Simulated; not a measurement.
# F3ScCr, PBEsol +U with spin-orbit coupling: a self-consistent calculation at fixed positions

Program: an electronic-structure code (development build), plane waves with its own PAW datasets. The cell is a known structure type with other elements put in, at an estimated volume. It was generated, and needn't be a real material.

## Input

Lengths are in Å, energies in eV and positions fractional. Keys for the starting density, mixing and convergence are left out.

```yaml
crystal:
  lattice:
    - [3.89615992, 0.0, 0.0]
    - [0.0, 3.89615992, 0.0]
    - [0.0, 0.0, 3.89615992]
  atoms:
    - { symbol: F, position: [0.5, 0.0, 0.0] }
    - { symbol: F, position: [0.0, 0.5, 0.0] }
    - { symbol: F, position: [0.0, 0.0, 0.5] }
    - { symbol: Sc, position: [0.5, 0.5, 0.5] }
    - { symbol: Cr, position: [0.0, 0.0, 0.0], spin: 3, spin_axis: [0.19802, -0.63953, 0.74283] }
kpoints:
  mp_grid: { grid: [5, 5, 5], shift: [0.5, 0.5, 0.5] }
magnetization:
  noncollinear: true
  spin_orbit: true
scf:
  occupations: { method: fermi_dirac }
hamiltonian:
  pseudopotentials: { kind: paw_fr }
  xc: pbesol
  hubbard:
    projectors: all-electron-ortho-atomic
    sites: [{ species: Cr, l: d, u_eff: 4.9 }]
basis:
  ecutwfc: 420
```

## Result

- Free energy: -7859.5036 eV per cell, -1571.9007 eV per atom (its zero depends on the PAW datasets)
- Energy extrapolated to zero smearing: -7859.4443 eV per cell
- Valence electrons: 46
- k-points at the start of the run: 63
- Spin: spinor wavefunctions
- Total spin moment of the cell: about (1.2, -3.8, 4.3) μB

Electrons near each atom are the smooth valence density's integral over a sphere (radii in Å: F 0.96, Sc 1.40, Cr 1.40). The spheres may overlap, only waves up to 11 Å⁻¹ are summed, and the values aren't ionic charges. The spin moments are the program's own, under a smooth weight round each atom that overlaps its neighbours', so an atom can show some of a neighbour's spin and they needn't add up to the total.

| Atom | Electrons | Spin moment (x, y, z), μB |
|---|---|---|
| F 1 | 6.78 | 0.11, -0.34, 0.38 |
| F 2 | 6.78 | 0.11, -0.34, 0.38 |
| F 3 | 6.78 | 0.11, -0.34, 0.38 |
| Sc 4 | 9.43 | 0.21, -0.65, 0.72 |
| Cr 5 | 14.26 | 0.73, -2.25, 2.52 |

Eigenvalues of the Hubbard occupation matrices (spin and orbital together):

- Cr 5 3d: 0.04 0.04 0.05 0.11 0.11 0.28 0.95 0.99 0.99 0.99

Long-wave Fourier components of the smooth valence density, as its integral over the cell times exp(-iG·r), in electrons:

| h k l | d, Å | Re | Im |
|---|---|---|---|
| 0 0 1 | 3.896 | 9.16 | 0.00 |
| 0 1 0 | 3.896 | 9.16 | 0.00 |
| 1 0 0 | 3.896 | 9.16 | 0.00 |
| 0 1 1 | 2.755 | 9.66 | 0.00 |
| 0 1 -1 | 2.755 | 9.66 | 0.00 |
| 1 0 1 | 2.755 | 9.66 | 0.00 |
| 1 0 -1 | 2.755 | 9.66 | 0.00 |
| 1 1 0 | 2.755 | 9.66 | 0.00 |
| 1 -1 0 | 2.755 | 9.66 | 0.00 |
| 1 1 1 | 2.249 | -10.6 | 0.00 |
| 1 1 -1 | 2.249 | -10.6 | 0.00 |
| 1 -1 1 | 2.249 | -10.6 | 0.00 |
| 1 -1 -1 | 2.249 | -10.6 | 0.00 |
| 0 0 2 | 1.948 | 22.3 | 0.00 |

This state isn't known to be the ground state.
